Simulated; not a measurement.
# P3RbCa, r2SCAN: a self-consistent calculation at fixed positions

Program: an electronic-structure code (development build), plane waves with its own PAW datasets. The cell is a known structure type with other elements put in, then strained and with its atoms displaced. It was generated, and needn't be a real material.

## Input

Lengths are in Å, energies in eV and positions fractional. Keys for the starting density, mixing and convergence are left out.

```yaml
crystal:
  lattice:
    - [4.701004, 0.074896, -0.010635]
    - [0.074896, 4.780207, -0.113899]
    - [-0.010635, -0.113899, 4.741412]
  atoms:
    - { symbol: P, position: [0.999071, 0.532266, 0.519838] }
    - { symbol: P, position: [0.506403, 0.003055, 0.489925] }
    - { symbol: P, position: [0.490671, 0.504091, 0.003316] }
    - { symbol: Rb, position: [0.997399, 0.980649, 0.99009] }
    - { symbol: Ca, position: [0.519661, 0.515001, 0.483909] }
kpoints:
  mp_grid: { grid: [4, 4, 4], shift: [0.5, 0.5, 0.0] }
magnetization:
  spin_polarized: false
scf:
  occupations: { method: fermi_dirac }
  lower_state_search: "off"
hamiltonian:
  pseudopotentials: { kind: paw }
  xc: r2scan
basis:
  ecutwfc: 500
```

## Result

- Free energy: -7372.3823 eV per cell, -1474.4765 eV per atom (its zero depends on the PAW datasets)
- Energy extrapolated to zero smearing: -7372.3305 eV per cell
- Valence electrons: 34
- k-points at the start of the run: 32
- Spin: not polarised

Electrons near each atom are the smooth valence density's integral over a sphere (radii in Å: P 1.39, Rb 1.40, Ca 1.40). The spheres may overlap, only waves up to 11 Å⁻¹ are summed, and the values aren't ionic charges.

| Atom | Electrons |
|---|---|
| P 1 | 4.33 |
| P 2 | 4.29 |
| P 3 | 4.31 |
| Rb 4 | 7.55 |
| Ca 5 | 9.64 |

Long-wave Fourier components of the smooth valence density, as its integral over the cell times exp(-iG·r), in electrons:

| h k l | d, Å | Re | Im |
|---|---|---|---|
| 0 1 0 | 4.774 | -4.67 | 2.21 |
| 0 0 1 | 4.737 | -4.62 | -0.26 |
| 1 0 0 | 4.699 | -4.64 | 1.02 |
| 0 1 -1 | 3.446 | 8.94 | -0.96 |
| 1 1 0 | 3.403 | 8.82 | -0.10 |
| 1 0 -1 | 3.342 | 8.72 | -2.29 |
| 1 0 1 | 3.331 | 8.82 | 0.45 |
| 1 -1 0 | 3.298 | 8.77 | -0.87 |
| 0 1 1 | 3.285 | 8.56 | 0.21 |
| 1 1 -1 | 2.813 | 3.03 | 1.78 |
| 1 -1 1 | 2.746 | 2.52 | -0.28 |
| 1 1 1 | 2.717 | 2.30 | 0.92 |
| 1 -1 -1 | 2.668 | 2.08 | 0.53 |
| 0 2 0 | 2.387 | 9.73 | -0.57 |

This state isn't known to be the ground state.
